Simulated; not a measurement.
# O7Be4P, PBE: a self-consistent calculation at fixed positions

Program: an electronic-structure code (development build), plane waves with its own PAW datasets. The cell is a known structure type with other elements put in, at an estimated volume. It was generated, and needn't be a real material.

## Input

Lengths are in Å, energies in eV and positions fractional. Keys for the starting density, mixing and convergence are left out.

```yaml
crystal:
  lattice:
    - [0.0, 3.636071, 3.636071]
    - [3.636071, 0.0, 3.636071]
    - [3.636071, 3.636071, 0.0]
  atoms:
    - { symbol: O, position: [0.75, 0.75, 0.75] }
    - { symbol: O, position: [0.7468, 0.2532, 0.2532] }
    - { symbol: O, position: [0.7468, 0.2532, 0.7468] }
    - { symbol: O, position: [0.2532, 0.7468, 0.7468] }
    - { symbol: O, position: [0.2532, 0.7468, 0.2532] }
    - { symbol: O, position: [0.7468, 0.7468, 0.2532] }
    - { symbol: O, position: [0.2532, 0.2532, 0.7468] }
    - { symbol: Be, position: [0.627, 0.627, 0.627] }
    - { symbol: Be, position: [0.119, 0.627, 0.627] }
    - { symbol: Be, position: [0.627, 0.627, 0.119] }
    - { symbol: Be, position: [0.627, 0.119, 0.627] }
    - { symbol: P, position: [0.0, 0.0, 0.0] }
kpoints:
  mp_grid: { grid: [4, 4, 4], shift: [0.0, 0.0, 0.0] }
magnetization:
  spin_polarized: false
scf:
  occupations: { method: fermi_dirac, width: 0.0363 }
  lower_state_search: "off"
hamiltonian:
  pseudopotentials: { kind: paw }
  xc: pbe
basis:
  ecutwfc: 420
```

## Result

- Free energy: -5107.0301 eV per cell, -425.5858 eV per atom (its zero depends on the PAW datasets)
- Energy extrapolated to zero smearing: -5107.0121 eV per cell
- Valence electrons: 55
- k-points at the start of the run: 8
- Spin: not polarised

Electrons near each atom are the smooth valence density's integral over a sphere (radii in Å: O 0.95, Be 1.31, P 1.39). The spheres may overlap, only waves up to 11 Å⁻¹ are summed, and the values aren't ionic charges.

| Atom | Electrons |
|---|---|
| O 1 | 6.08 |
| O 2 | 5.84 |
| O 3 | 5.84 |
| O 4 | 5.84 |
| O 5 | 5.84 |
| O 6 | 5.84 |
| O 7 | 5.84 |
| Be 8 | 5.60 |
| Be 9 | 5.60 |
| Be 10 | 5.60 |
| Be 11 | 5.60 |
| P 12 | 6.31 |

Long-wave Fourier components of the smooth valence density, as its integral over the cell times exp(-iG·r), in electrons:

| h k l | d, Å | Re | Im |
|---|---|---|---|
| 0 0 1 | 4.199 | 0.62 | 6.67 |
| 0 1 0 | 4.199 | 0.62 | 6.67 |
| 1 0 0 | 4.199 | 0.62 | 6.67 |
| 1 1 1 | 4.199 | 0.62 | -6.67 |
| 0 1 1 | 3.636 | 6.77 | 0.00 |
| 1 0 1 | 3.636 | 6.77 | 0.00 |
| 1 1 0 | 3.636 | 6.77 | 0.00 |
| 0 1 -1 | 2.571 | -3.03 | 0.00 |
| 1 0 -1 | 2.571 | -3.03 | 0.00 |
| 1 1 2 | 2.571 | -3.03 | 0.00 |
| 1 2 1 | 2.571 | -3.03 | 0.00 |
| 1 -1 0 | 2.571 | -3.03 | 0.00 |
| 2 1 1 | 2.571 | -3.03 | 0.00 |
| 0 1 2 | 2.193 | 1.03 | -3.24 |

This state isn't known to be the ground state.
